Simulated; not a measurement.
# Ag2Hg4Ti2, PBE: a self-consistent calculation at fixed positions

Program: an electronic-structure code (development build), plane waves with its own PAW datasets. The cell is strained, with displaced atoms. It was generated, and needn't be a real material.

## Input

Lengths are in Å, energies in eV and positions fractional. Keys for the starting density, mixing and convergence are left out.

```yaml
crystal:
  lattice:
    - [4.169149, -0.133089, -0.049686]
    - [-0.181697, 4.219951, 4.062074]
    - [0.08448, -4.079969, 3.91899]
  atoms:
    - { symbol: Ag, position: [0.002389, 0.001032, 0.006032] }
    - { symbol: Ag, position: [0.007665, 0.514872, 0.500913] }
    - { symbol: Hg, position: [0.982913, 0.492515, 0.992652] }
    - { symbol: Hg, position: [0.994766, 0.002547, 0.501142] }
    - { symbol: Hg, position: [0.511142, 0.248606, 0.241924] }
    - { symbol: Hg, position: [0.513112, 0.760001, 0.770865] }
    - { symbol: Ti, position: [0.494016, 0.757738, 0.248268] }
    - { symbol: Ti, position: [0.500027, 0.256087, 0.751854] }
kpoints:
  mp_grid: { grid: [4, 3, 3], shift: [0.5, 0.0, 0.5] }
magnetization:
  spin_polarized: false
scf:
  occupations: { method: fermi_dirac }
  lower_state_search: "off"
hamiltonian:
  pseudopotentials: { kind: paw }
  xc: pbe
basis:
  ecutwfc: 420
```

## Result

- Free energy: -75432.2753 eV per cell, -9429.0344 eV per atom (its zero depends on the PAW datasets)
- Energy extrapolated to zero smearing: -75432.1284 eV per cell
- Valence electrons: 142
- k-points at the start of the run: 18
- Spin: not polarised

Electrons near each atom are the smooth valence density's integral over a sphere (radii in Å: Ag 1.40, Hg 1.40, Ti 1.40). The spheres may overlap, only waves up to 11 Å⁻¹ are summed, and the values aren't ionic charges.

| Atom | Electrons |
|---|---|
| Ag 1 | 18.30 |
| Ag 2 | 18.23 |
| Hg 3 | 18.86 |
| Hg 4 | 18.83 |
| Hg 5 | 18.85 |
| Hg 6 | 18.86 |
| Ti 7 | 10.82 |
| Ti 8 | 10.82 |

Long-wave Fourier components of the smooth valence density, as its integral over the cell times exp(-iG·r), in electrons:

| h k l | d, Å | Re | Im |
|---|---|---|---|
| 0 1 0 | 5.845 | 1.45 | 0.33 |
| 0 0 1 | 5.651 | 3.33 | 0.26 |
| 1 0 0 | 4.162 | 12.3 | 3.21 |
| 0 1 -1 | 4.142 | 12.2 | 0.45 |
| 0 1 1 | 3.988 | -12.8 | -1.95 |
| 1 -1 0 | 3.493 | -1.20 | -0.89 |
| 1 0 1 | 3.396 | -3.30 | 2.06 |
| 1 0 -1 | 3.308 | -2.19 | 1.25 |
| 1 1 0 | 3.296 | -0.62 | -0.12 |
| 1 -1 1 | 3.033 | -10.1 | 1.20 |
| 0 2 0 | 2.922 | 10.5 | 0.86 |
| 1 -1 -1 | 2.912 | 10.4 | -0.95 |
| 1 1 1 | 2.848 | 10.1 | -8.03 |
| 1 1 -1 | 2.847 | -9.56 | -1.88 |

This state isn't known to be the ground state.
